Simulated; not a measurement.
# PdZn, a composed functional: a self-consistent calculation at fixed positions

Program: an electronic-structure code (development build), plane waves with its own PAW datasets. The cell is a known structure type with other elements put in, at an estimated volume. It was generated, and needn't be a real material.

## Input

Lengths are in Å, energies in eV and positions fractional. Keys for the starting density, mixing and convergence are left out.

```yaml
crystal:
  lattice:
    - [2.970991, 0.0, 0.0]
    - [0.0, 2.970991, 0.0]
    - [0.0, 0.0, 2.970991]
  atoms:
    - { symbol: Pd, position: [0.0, 0.0, 0.0] }
    - { symbol: Zn, position: [0.5, 0.5, 0.5] }
kpoints:
  mp_grid: { grid: [6, 6, 6], shift: [0.0, 0.0, 0.0] }
magnetization:
  spin_polarized: false
scf:
  occupations: { method: gaussian, width: 0.2592 }
  lower_state_search: "off"
hamiltonian:
  pseudopotentials: { kind: paw }
  xc:
    exchange: { pbe: { weight: 1.0, kappa: 0.497, mu: 0.1885 } }
    correlation: pbe
basis:
  ecutwfc: 420
```

## Result

- Free energy: -10244.4440 eV per cell, -5122.2220 eV per atom (its zero depends on the PAW datasets)
- Energy extrapolated to zero smearing: -10244.4277 eV per cell
- Valence electrons: 30
- k-points at the start of the run: 20
- Spin: not polarised

Electrons near each atom are the smooth valence density's integral over a sphere (radii in Å: Pd 1.40, Zn 1.40). The spheres may overlap, only waves up to 11 Å⁻¹ are summed, and the values aren't ionic charges.

| Atom | Electrons |
|---|---|
| Pd 1 | 17.59 |
| Zn 2 | 11.74 |

Long-wave Fourier components of the smooth valence density, as its integral over the cell times exp(-iG·r), in electrons:

| h k l | d, Å | Re | Im |
|---|---|---|---|
| 0 0 1 | 2.971 | 3.17 | 0.00 |
| 0 1 0 | 2.971 | 3.17 | 0.00 |
| 1 0 0 | 2.971 | 3.17 | 0.00 |
| 0 1 1 | 2.101 | 14.5 | 0.00 |
| 0 1 -1 | 2.101 | 14.5 | 0.00 |
| 1 0 1 | 2.101 | 14.5 | 0.00 |
| 1 0 -1 | 2.101 | 14.5 | 0.00 |
| 1 1 0 | 2.101 | 14.5 | 0.00 |
| 1 -1 0 | 2.101 | 14.5 | 0.00 |
| 1 1 1 | 1.715 | 0.12 | 0.00 |
| 1 1 -1 | 1.715 | 0.12 | 0.00 |
| 1 -1 1 | 1.715 | 0.12 | 0.00 |
| 1 -1 -1 | 1.715 | 0.12 | 0.00 |
| 0 0 2 | 1.486 | 8.90 | 0.00 |

This state isn't known to be the ground state.
